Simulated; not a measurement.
# TeCd2Cl6, a composed functional: a self-consistent calculation at fixed positions

Program: an electronic-structure code (development build), plane waves with its own PAW datasets. The cell is a known structure type with other elements put in, at an estimated volume. It was generated, and needn't be a real material.

## Input

Lengths are in Å, energies in eV and positions fractional. Keys for the starting density, mixing and convergence are left out.

```yaml
crystal:
  lattice:
    - [0.0, 4.8031, 4.8031]
    - [4.8031, 0.0, 4.8031]
    - [4.8031, 4.8031, 0.0]
  atoms:
    - { symbol: Te, position: [0.0, 0.0, 0.0] }
    - { symbol: Cd, position: [0.25, 0.25, 0.25] }
    - { symbol: Cd, position: [0.75, 0.75, 0.75] }
    - { symbol: Cl, position: [0.755, 0.245, 0.245] }
    - { symbol: Cl, position: [0.245, 0.755, 0.245] }
    - { symbol: Cl, position: [0.245, 0.755, 0.755] }
    - { symbol: Cl, position: [0.755, 0.245, 0.755] }
    - { symbol: Cl, position: [0.245, 0.245, 0.755] }
    - { symbol: Cl, position: [0.755, 0.755, 0.245] }
kpoints:
  mp_grid: { grid: [2, 2, 2], shift: [0, 0, 0] }
magnetization:
  spin_polarized: false
scf:
  occupations: { method: fermi_dirac }
hamiltonian:
  pseudopotentials: { kind: paw }
  xc:
    exchange: pbe
    correlation: pbe
    exx: { coeff: 0.475, omega: 0.307 }
basis:
  ecutwfc: 420
```

## Result

The hybrid ran on the mesh above. Its free energy and density were then corrected to a 3×3×3 mesh, by adding the change that a PBE run showed between the two meshes.

- Free energy: -29996.9115 eV per cell, -3332.9902 eV per atom (its zero depends on the PAW datasets)
- Valence electrons: 98
- k-points at the start of the run: 3
- Spin: not polarised

Electrons near each atom are the smooth valence density's integral over a sphere (radii in Å: Te 1.40, Cd 1.40, Cl 1.28). The spheres may overlap, only waves up to 11 Å⁻¹ are summed, and the values aren't ionic charges.

| Atom | Electrons |
|---|---|
| Te 1 | 14.32 |
| Cd 2 | 18.38 |
| Cd 3 | 18.38 |
| Cl 4 | 6.31 |
| Cl 5 | 6.31 |
| Cl 6 | 6.31 |
| Cl 7 | 6.31 |
| Cl 8 | 6.31 |
| Cl 9 | 6.31 |

Long-wave Fourier components of the smooth valence density, as its integral over the cell times exp(-iG·r), in electrons:

| h k l | d, Å | Re | Im |
|---|---|---|---|
| 0 0 1 | 5.546 | 14.1 | 0.00 |
| 0 1 0 | 5.546 | 14.1 | 0.00 |
| 1 0 0 | 5.546 | 14.1 | 0.00 |
| 1 1 1 | 5.546 | 14.1 | 0.00 |
| 0 1 1 | 4.803 | -10.3 | 0.00 |
| 1 0 1 | 4.803 | -10.3 | 0.00 |
| 1 1 0 | 4.803 | -10.3 | 0.00 |
| 0 1 -1 | 3.396 | 30.8 | 0.00 |
| 1 0 -1 | 3.396 | 30.8 | 0.00 |
| 1 1 2 | 3.396 | 30.8 | 0.00 |
| 1 2 1 | 3.396 | 30.8 | 0.00 |
| 1 -1 0 | 3.396 | 30.8 | 0.00 |
| 2 1 1 | 3.396 | 30.8 | 0.00 |
| 0 1 2 | 2.896 | 8.71 | 0.00 |

This state isn't known to be the ground state.
